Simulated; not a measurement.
# Si4Mn2, PBE0: a self-consistent calculation at fixed positions

Program: an electronic-structure code (development build), plane waves with its own PAW datasets. The cell is a known structure type with other elements put in, at an estimated volume. It was generated, and needn't be a real material.

## Input

Lengths are in Å, energies in eV and positions fractional. Keys for the starting density, mixing and convergence are left out.

```yaml
crystal:
  lattice:
    - [0.0, 3.66182375, 0.0]
    - [3.66182375, 0.0, 0.0]
    - [1.83091238, 1.83091238, -6.04124114]
  atoms:
    - { symbol: Si, position: [0.4167, 0.4167, 0.1666] }
    - { symbol: Si, position: [0.1667, 0.6667, 0.6666] }
    - { symbol: Si, position: [0.3333, 0.8333, 0.3334] }
    - { symbol: Si, position: [0.5833, 0.5833, 0.8334] }
    - { symbol: Mn, position: [0.0, 0.0, 0.0], spin: 3.15 }
    - { symbol: Mn, position: [0.75, 0.25, 0.5], spin: 3.15 }
  symmetry: { detect: false, time_reversal: true }
kpoints:
  mp_grid: { grid: [3, 3, 2], shift: [0, 0, 0] }
magnetization:
  spin_polarized: true
scf:
  occupations: { method: fermi_dirac, width: 0.1018 }
hamiltonian:
  pseudopotentials: { kind: paw }
  xc: pbe0
basis:
  ecutwfc: 420
```

## Result

The hybrid ran on the mesh above. Its free energy and density were then corrected to a 5×5×3 mesh, by adding the change that a PBE run showed between the two meshes.

- Free energy: -10337.3196 eV per cell, -1722.8866 eV per atom (its zero depends on the PAW datasets)
- Valence electrons: 46
- k-points at the start of the run: 10
- Spin: collinear
- Total spin moment of the cell: about 8.9 μB

Electrons near each atom are the smooth valence density's integral over a sphere (radii in Å: Si 1.40, Mn 1.40). The spheres may overlap, only waves up to 11 Å⁻¹ are summed, and the values aren't ionic charges. The spin moments are the program's own, from other spheres that don't overlap.

| Atom | Electrons | Spin moment, μB |
|---|---|---|
| Si 1 | 4.42 | 0.03 |
| Si 2 | 4.43 | 0.02 |
| Si 3 | 4.42 | 0.03 |
| Si 4 | 4.43 | 0.02 |
| Mn 5 | 14.21 | 4.20 |
| Mn 6 | 14.21 | 4.20 |

Long-wave Fourier components of the smooth valence density, as its integral over the cell times exp(-iG·r), in electrons:

| h k l | d, Å | Re | Im |
|---|---|---|---|
| 0 1 1 | 3.504 | 8.43 | 8.43 |
| 1 0 1 | 3.504 | 8.43 | -8.43 |
| 0 1 0 | 3.504 | 8.44 | -8.44 |
| 1 0 0 | 3.504 | 8.44 | 8.44 |
| 0 0 2 | 3.021 | 18.4 | 0.00 |
| 0 1 2 | 2.709 | 9.70 | -9.70 |
| 1 0 2 | 2.709 | 9.69 | 9.69 |
| 0 1 -1 | 2.709 | 9.70 | 9.70 |
| 1 0 -1 | 2.709 | 9.70 | -9.70 |
| 1 1 2 | 2.380 | 18.6 | 0.00 |
| 1 -1 1 | 2.380 | 18.6 | 0.00 |
| 1 -1 -1 | 2.380 | 18.5 | 0.00 |
| 1 1 0 | 2.380 | 18.6 | 0.00 |
| 0 1 3 | 2.017 | 7.68 | 7.68 |

This state isn't known to be the ground state.
